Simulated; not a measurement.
# MnO6MoBa2, PBE: a self-consistent calculation at fixed positions

Program: an electronic-structure code (development build), plane waves with its own PAW datasets. The cell matches entry 1533568 of the Crystallography Open Database, at 0.976 times its volume per atom.

## Input

Lengths are in Å, energies in eV and positions fractional. Keys for the starting density, mixing and convergence are left out.

```yaml
crystal:
  lattice:
    - [0.0, 4.050664, 4.050664]
    - [4.050664, 0.0, 4.050664]
    - [4.050664, 4.050664, 0.0]
  atoms:
    - { symbol: Mn, position: [0.0, 0.0, 0.0] }
    - { symbol: O, position: [0.7357, 0.2643, 0.2643] }
    - { symbol: O, position: [0.2643, 0.7357, 0.2643] }
    - { symbol: O, position: [0.2643, 0.7357, 0.7357] }
    - { symbol: O, position: [0.7357, 0.2643, 0.7357] }
    - { symbol: O, position: [0.2643, 0.2643, 0.7357] }
    - { symbol: O, position: [0.7357, 0.7357, 0.2643] }
    - { symbol: Mo, position: [0.5, 0.5, 0.5] }
    - { symbol: Ba, position: [0.25, 0.25, 0.25] }
    - { symbol: Ba, position: [0.75, 0.75, 0.75] }
kpoints:
  mp_grid: { grid: [4, 4, 4], shift: [0.0, 0.0, 0.0] }
magnetization:
  spin_polarized: false
scf:
  occupations: { method: fermi_dirac }
  lower_state_search: "off"
hamiltonian:
  pseudopotentials: { kind: paw }
  xc: pbe
total_charge: 1
basis:
  ecutwfc: 420
```

## Result

- Free energy: -24177.6216 eV per cell, -2417.7622 eV per atom (its zero depends on the PAW datasets)
- Energy extrapolated to zero smearing: -24177.4946 eV per cell
- Valence electrons: 84
- k-points at the start of the run: 8
- Spin: not polarised

Electrons near each atom are the smooth valence density's integral over a sphere (radii in Å: Mn 1.40, O 0.95, Mo 1.40, Ba 1.40). The spheres may overlap, only waves up to 11 Å⁻¹ are summed, and the values aren't ionic charges.

| Atom | Electrons |
|---|---|
| Mn 1 | 14.23 |
| O 2 | 5.66 |
| O 3 | 5.66 |
| O 4 | 5.66 |
| O 5 | 5.66 |
| O 6 | 5.66 |
| O 7 | 5.66 |
| Mo 8 | 13.80 |
| Ba 9 | 7.37 |
| Ba 10 | 7.37 |

Long-wave Fourier components of the smooth valence density, as its integral over the cell times exp(-iG·r), in electrons:

| h k l | d, Å | Re | Im |
|---|---|---|---|
| 0 0 1 | 4.677 | -0.82 | 0.00 |
| 0 1 0 | 4.677 | -0.82 | 0.00 |
| 1 0 0 | 4.677 | -0.82 | 0.00 |
| 1 1 1 | 4.677 | -0.82 | 0.00 |
| 0 1 1 | 4.051 | 21.2 | 0.00 |
| 1 0 1 | 4.051 | 21.2 | 0.00 |
| 1 1 0 | 4.051 | 21.2 | 0.00 |
| 0 1 -1 | 2.864 | 14.9 | 0.00 |
| 1 0 -1 | 2.864 | 14.9 | 0.00 |
| 1 1 2 | 2.864 | 14.9 | 0.00 |
| 1 -1 0 | 2.864 | 14.9 | 0.00 |
| 1 2 1 | 2.864 | 14.9 | 0.00 |
| 2 1 1 | 2.864 | 14.9 | 0.00 |
| 0 1 2 | 2.443 | 3.71 | 0.00 |

This state isn't known to be the ground state.
